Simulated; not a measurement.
# B3Ho3Fe3, PBE: a self-consistent calculation at fixed positions

Program: an electronic-structure code (development build), plane waves with its own PAW datasets. The cell is a known structure type with other elements put in, then strained and with its atoms displaced. It was generated, and needn't be a real material.

## Input

Lengths are in Å, energies in eV and positions fractional. Keys for the starting density, mixing and convergence are left out.

```yaml
crystal:
  lattice:
    - [3.317463, 5.74205, -0.027342]
    - [-3.346212, 5.758648, -0.045868]
    - [0.009924, -0.022641, 3.598014]
  atoms:
    - { symbol: B, position: [0.992835, 0.983686, 0.426561] }
    - { symbol: Ho, position: [0.591044, 0.417298, 0.983471] }
    - { symbol: Ho, position: [0.394337, 0.01573, 0.981788] }
    - { symbol: Ho, position: [0.000617, 0.614295, 0.026567] }
    - { symbol: Fe, position: [0.27429, 0.70674, 0.556111] }
    - { symbol: Fe, position: [0.728788, 0.003958, 0.533054] }
    - { symbol: Fe, position: [0.069569, 0.257062, 0.510145] }
    - { symbol: B, position: [0.315728, 0.328351, 0.515911] }
    - { symbol: B, position: [0.68983, 0.677352, 0.53591] }
kpoints:
  mp_grid: { grid: [3, 3, 5], shift: [0.0, 0.5, 0.0] }
magnetization:
  spin_polarized: false
scf:
  occupations: { method: fermi_dirac }
  lower_state_search: "off"
hamiltonian:
  pseudopotentials: { kind: paw }
  xc: pbe
basis:
  ecutwfc: 420
```

## Result

- Free energy: -47857.9628 eV per cell, -5317.5514 eV per atom (its zero depends on the PAW datasets)
- Energy extrapolated to zero smearing: -47856.9898 eV per cell
- Valence electrons: 120
- k-points at the start of the run: 23
- Spin: not polarised

Electrons near each atom are the smooth valence density's integral over a sphere (radii in Å: B 1.15, Ho 1.40, Fe 1.40). The spheres may overlap, only waves up to 11 Å⁻¹ are summed, and the values aren't ionic charges.

| Atom | Electrons |
|---|---|
| B 1 | 3.18 |
| Ho 2 | 19.05 |
| Ho 3 | 19.17 |
| Ho 4 | 19.13 |
| Fe 5 | 15.88 |
| Fe 6 | 16.07 |
| Fe 7 | 15.99 |
| B 8 | 2.83 |
| B 9 | 2.51 |

Long-wave Fourier components of the smooth valence density, as its integral over the cell times exp(-iG·r), in electrons:

| h k l | d, Å | Re | Im |
|---|---|---|---|
| 0 1 0 | 5.778 | -1.27 | 0.58 |
| 1 0 0 | 5.753 | -1.88 | -7.42 |
| 1 1 0 | 5.750 | -5.56 | 5.13 |
| 0 0 1 | 3.598 | 3.34 | 8.30 |
| 1 -1 0 | 3.332 | -18.1 | -4.30 |
| 1 2 0 | 3.330 | -35.4 | 2.23 |
| 2 1 0 | 3.316 | -34.9 | 9.66 |
| 0 1 -1 | 3.069 | -15.6 | -0.43 |
| 1 1 -1 | 3.067 | -12.2 | -5.96 |
| 1 0 -1 | 3.053 | -18.2 | 9.13 |
| 1 0 1 | 3.048 | -14.2 | -2.45 |
| 0 1 1 | 3.039 | -17.1 | 4.47 |
| 1 1 1 | 3.033 | -11.2 | 2.51 |
| 0 2 0 | 2.889 | 11.7 | -9.35 |

This state isn't known to be the ground state.
